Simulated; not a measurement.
# Tb3In, PBE: a self-consistent calculation at fixed positions

Program: an electronic-structure code (development build), plane waves with its own PAW datasets. The cell is a known structure type with other elements put in, then strained and with its atoms displaced. It was generated, and needn't be a real material.

## Input

Lengths are in Å, energies in eV and positions fractional. Keys for the starting density, mixing and convergence are left out.

```yaml
crystal:
  lattice:
    - [4.997642, -0.004937, -0.00514]
    - [-0.004937, 4.993553, -0.000321]
    - [-0.00514, -0.000321, 4.982295]
  atoms:
    - { symbol: Tb, position: [0.017899, 0.51332, 0.516719] }
    - { symbol: Tb, position: [0.487713, 0.005764, 0.478207] }
    - { symbol: Tb, position: [0.483917, 0.528543, 0.991312] }
    - { symbol: In, position: [0.004142, 0.006816, 0.041472] }
kpoints:
  mp_grid: { grid: [4, 4, 4], shift: [0.0, 0.0, 0.5] }
magnetization:
  spin_polarized: false
scf:
  occupations: { method: fermi_dirac }
  lower_state_search: "off"
hamiltonian:
  pseudopotentials: { kind: paw }
  xc: pbe
basis:
  ecutwfc: 420
```

## Result

- Free energy: -35415.1872 eV per cell, -8853.7968 eV per atom (its zero depends on the PAW datasets)
- Energy extrapolated to zero smearing: -35413.9690 eV per cell
- Valence electrons: 70
- k-points at the start of the run: 32
- Spin: not polarised

Electrons near each atom are the smooth valence density's integral over a sphere (radii in Å: Tb 1.40, In 1.40). The spheres may overlap, only waves up to 11 Å⁻¹ are summed, and the values aren't ionic charges.

| Atom | Electrons |
|---|---|
| Tb 1 | 16.87 |
| Tb 2 | 16.87 |
| Tb 3 | 16.87 |
| In 4 | 11.48 |

Long-wave Fourier components of the smooth valence density, as its integral over the cell times exp(-iG·r), in electrons:

| h k l | d, Å | Re | Im |
|---|---|---|---|
| 1 0 0 | 4.998 | -4.91 | -4.78 |
| 0 1 0 | 4.994 | -4.65 | 3.05 |
| 0 0 1 | 4.982 | -5.08 | -2.37 |
| 1 -1 0 | 3.536 | -4.72 | 2.66 |
| 1 0 -1 | 3.532 | -4.55 | 0.74 |
| 1 1 0 | 3.529 | -4.09 | 0.39 |
| 0 1 -1 | 3.527 | -3.96 | 7.38 |
| 0 1 1 | 3.527 | -4.75 | -4.71 |
| 1 0 1 | 3.525 | -4.49 | 1.11 |
| 1 -1 -1 | 2.885 | 40.4 | 5.10 |
| 1 1 -1 | 2.882 | 40.7 | -2.22 |
| 1 -1 1 | 2.882 | 39.7 | 3.24 |
| 1 1 1 | 2.878 | 39.9 | -3.95 |
| 2 0 0 | 2.499 | 35.7 | 1.01 |

This state isn't known to be the ground state.
